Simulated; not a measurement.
# Pb3O8V2, a composed functional: a self-consistent calculation at fixed positions

Program: an electronic-structure code (development build), plane waves with its own PAW datasets. The cell is strained, with displaced atoms. It was generated, and needn't be a real material.

## Input

Lengths are in Å, energies in eV and positions fractional. Keys for the starting density, mixing and convergence are left out.

```yaml
crystal:
  lattice:
    - [7.56193194, -0.00765859, -0.01183819]
    - [5.2445941, 5.44578728, -0.00880675]
    - [5.24007556, 2.22789232, 5.02945856]
  atoms:
    - { symbol: Pb, position: [0.99864205, 0.0004625, 0.99984942] }
    - { symbol: O, position: [0.33716373, 0.33376354, 0.33383994] }
    - { symbol: O, position: [0.66523998, 0.666161, 0.66257016] }
    - { symbol: O, position: [0.28031732, 0.28290267, 0.74955545] }
    - { symbol: O, position: [0.7494458, 0.28366461, 0.27867246] }
    - { symbol: O, position: [0.28285869, 0.75036178, 0.28195799] }
    - { symbol: O, position: [0.72342437, 0.71473225, 0.24681058] }
    - { symbol: O, position: [0.72053087, 0.25080376, 0.71977143] }
    - { symbol: O, position: [0.24707183, 0.71699745, 0.72207931] }
    - { symbol: Pb, position: [0.20536758, 0.21102006, 0.20882792] }
    - { symbol: Pb, position: [0.79115568, 0.78957325, 0.79159387] }
    - { symbol: V, position: [0.41549088, 0.41379973, 0.40684933] }
    - { symbol: V, position: [0.58906386, 0.58925741, 0.58719785] }
kpoints:
  mp_grid: { grid: [4, 4, 4], shift: [0.5, 0.5, 0.0] }
magnetization:
  spin_polarized: false
scf:
  occupations: { method: fermi_dirac }
  lower_state_search: "off"
hamiltonian:
  pseudopotentials: { kind: paw }
  xc: { exchange: r2scan, correlation: pbe }
basis:
  ecutwfc: 500
```

## Result

- Free energy: -46143.3475 eV per cell, -3549.4883 eV per atom (its zero depends on the PAW datasets)
- Energy extrapolated to zero smearing: -46143.3475 eV per cell
- Valence electrons: 116
- k-points at the start of the run: 32
- Spin: not polarised

Electrons near each atom are the smooth valence density's integral over a sphere (radii in Å: Pb 1.40, O 0.95, V 1.40). The spheres may overlap, only waves up to 11 Å⁻¹ are summed, and the values aren't ionic charges.

| Atom | Electrons |
|---|---|
| Pb 1 | 11.60 |
| O 2 | 5.88 |
| O 3 | 5.91 |
| O 4 | 5.70 |
| O 5 | 5.76 |
| O 6 | 5.75 |
| O 7 | 5.71 |
| O 8 | 5.74 |
| O 9 | 5.72 |
| Pb 10 | 11.63 |
| Pb 11 | 11.63 |
| V 12 | 15.70 |
| V 13 | 15.65 |

Long-wave Fourier components of the smooth valence density, as its integral over the cell times exp(-iG·r), in electrons:

| h k l | d, Å | Re | Im |
|---|---|---|---|
| 1 1 1 | 6.746 | -4.53 | 0.02 |
| 0 0 1 | 5.038 | -11.5 | -0.38 |
| 1 0 0 | 4.988 | -11.6 | 0.47 |
| 0 1 0 | 4.984 | -12.5 | 0.11 |
| 1 1 0 | 4.613 | 7.85 | -0.29 |
| 0 1 1 | 4.594 | 7.35 | 0.21 |
| 1 0 1 | 4.590 | 7.93 | 0.20 |
| 1 1 2 | 3.633 | -6.68 | 0.22 |
| 2 1 1 | 3.605 | -6.48 | 0.98 |
| 1 2 1 | 3.603 | -5.76 | -0.16 |
| 2 2 2 | 3.373 | -20.2 | 0.45 |
| 2 2 1 | 3.186 | 30.5 | 0.03 |
| 1 2 2 | 3.186 | 30.4 | 0.12 |
| 2 1 2 | 3.185 | 30.9 | -0.01 |

This state isn't known to be the ground state.
